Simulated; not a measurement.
# PbO6H3, a composed functional: a self-consistent calculation at fixed positions

Program: an electronic-structure code (development build), plane waves with its own PAW datasets. The cell is a crystal's, with a point defect. It was generated, and needn't be a real material.

## Input

Lengths are in Å, energies in eV and positions fractional. Keys for the starting density, mixing and convergence are left out.

```yaml
crystal:
  lattice:
    - [4.983316, 0.038941, 0.021443]
    - [2.463842, 4.826431, 0.033358]
    - [1.401082, 2.017487, 5.005752]
  atoms:
    - { symbol: Pb, position: [0.996597, 0.998274, 0.004065] }
    - { symbol: O, position: [0.762044, 0.435584, 0.741895] }
    - { symbol: O, position: [0.538544, 0.898955, 0.31072] }
    - { symbol: O, position: [0.51516, 0.128805, 0.666784] }
    - { symbol: H, position: [0.675383, 0.142428, 0.693647] }
    - { symbol: O, position: [0.269484, 0.577263, 0.244396] }
    - { symbol: O, position: [0.871251, 0.345483, 0.268579] }
    - { symbol: H, position: [0.942742, 0.278183, 0.44599] }
    - { symbol: O, position: [0.168062, 0.674963, 0.699856] }
    - { symbol: H, position: [0.205119, 0.56039, 0.871251] }
kpoints:
  mp_grid: { grid: [4, 4, 4], shift: [0.0, 0.5, 0.0] }
magnetization:
  spin_polarized: false
scf:
  occupations: { method: gaussian, width: 0.0568 }
  lower_state_search: "off"
hamiltonian:
  pseudopotentials: { kind: paw }
  xc: { exchange: { b88: 0.14, slater: 0.86 }, correlation: vwn5 }
basis:
  ecutwfc: 420
```

## Result

- Free energy: -15041.0256 eV per cell, -1504.1026 eV per atom (its zero depends on the PAW datasets)
- Energy extrapolated to zero smearing: -15041.0099 eV per cell
- Valence electrons: 53
- k-points at the start of the run: 32
- Spin: not polarised

Electrons near each atom are the smooth valence density's integral over a sphere (radii in Å: Pb 1.40, O 0.95, H 0.66). The spheres may overlap, only waves up to 11 Å⁻¹ are summed, and the values aren't ionic charges.

| Atom | Electrons |
|---|---|
| Pb 1 | 11.94 |
| O 2 | 5.30 |
| O 3 | 5.11 |
| O 4 | 5.58 |
| H 5 | 1.30 |
| O 6 | 5.27 |
| O 7 | 5.50 |
| H 8 | 0.99 |
| O 9 | 5.59 |
| H 10 | 1.28 |

Long-wave Fourier components of the smooth valence density, as its integral over the cell times exp(-iG·r), in electrons:

| h k l | d, Å | Re | Im |
|---|---|---|---|
| 0 0 1 | 4.990 | 2.97 | 0.21 |
| 0 1 0 | 4.453 | 2.55 | -0.77 |
| 1 0 0 | 4.411 | 6.08 | 1.43 |
| 0 1 1 | 4.200 | 8.87 | 0.55 |
| 1 1 0 | 4.049 | 10.4 | 1.63 |
| 1 1 1 | 4.046 | 5.02 | 1.40 |
| 1 0 1 | 3.422 | 9.46 | -1.18 |
| 1 0 -1 | 3.199 | 11.6 | -0.12 |
| 0 1 -1 | 2.834 | 3.30 | 1.13 |
| 1 2 1 | 2.696 | -1.23 | 2.10 |
| 1 1 -1 | 2.661 | 13.3 | -2.08 |
| 1 1 2 | 2.659 | 10.8 | -1.45 |
| 1 -1 0 | 2.647 | -11.2 | 1.88 |
| 0 1 2 | 2.642 | 11.8 | -0.17 |

This state isn't known to be the ground state.
